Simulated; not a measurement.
# ErAg2, a composed functional: a self-consistent calculation at fixed positions

Program: an electronic-structure code (development build), plane waves with its own PAW datasets. The cell is a known structure type with other elements put in, then strained and with its atoms displaced. It was generated, and needn't be a real material.

## Input

Lengths are in Å, energies in eV and positions fractional. Keys for the starting density, mixing and convergence are left out.

```yaml
crystal:
  lattice:
    - [2.133722, 3.941849, -0.02859]
    - [-2.45852, 4.129371, -0.063656]
    - [0.050408, -0.07656, 6.659732]
  atoms:
    - { symbol: Er, position: [0.008563, 0.010184, 0.029626] }
    - { symbol: Ag, position: [0.311489, 0.372269, 0.52015] }
    - { symbol: Ag, position: [0.638058, 0.707658, 0.512671] }
kpoints:
  mp_grid: { grid: [5, 4, 3], shift: [0.5, 0.5, 0.0] }
magnetization:
  spin_polarized: false
scf:
  occupations: { method: fermi_dirac }
  lower_state_search: "off"
hamiltonian:
  pseudopotentials: { kind: paw }
  xc: { exchange: b88, correlation: pbe }
basis:
  ecutwfc: 420
```

## Result

- Free energy: -27334.6613 eV per cell, -9111.5538 eV per atom (its zero depends on the PAW datasets)
- Energy extrapolated to zero smearing: -27334.3567 eV per cell
- Valence electrons: 60
- k-points at the start of the run: 30
- Spin: not polarised

Electrons near each atom are the smooth valence density's integral over a sphere (radii in Å: Er 1.40, Ag 1.40). The spheres may overlap, only waves up to 11 Å⁻¹ are summed, and the values aren't ionic charges.

| Atom | Electrons |
|---|---|
| Er 1 | 19.81 |
| Ag 2 | 17.99 |
| Ag 3 | 17.99 |

Long-wave Fourier components of the smooth valence density, as its integral over the cell times exp(-iG·r), in electrons:

| h k l | d, Å | Re | Im |
|---|---|---|---|
| 0 0 1 | 6.658 | -15.3 | -0.06 |
| 0 1 0 | 4.127 | 2.53 | 2.63 |
| 1 1 0 | 4.025 | 2.24 | -0.64 |
| 1 0 0 | 3.850 | 1.54 | -3.29 |
| 0 1 -1 | 3.546 | 29.0 | -0.01 |
| 1 1 -1 | 3.478 | 29.9 | 1.23 |
| 0 1 1 | 3.471 | 28.7 | -8.86 |
| 1 1 1 | 3.411 | 27.5 | -7.18 |
| 1 0 1 | 3.334 | 29.6 | -2.88 |
| 1 0 -1 | 3.331 | 28.4 | 5.52 |
| 0 0 2 | 3.329 | 40.9 | -11.2 |
| 0 1 -2 | 2.622 | 2.58 | 4.54 |
| 1 1 -2 | 2.593 | 1.17 | 2.02 |
| 0 1 2 | 2.562 | 1.36 | -0.36 |

This state isn't known to be the ground state.
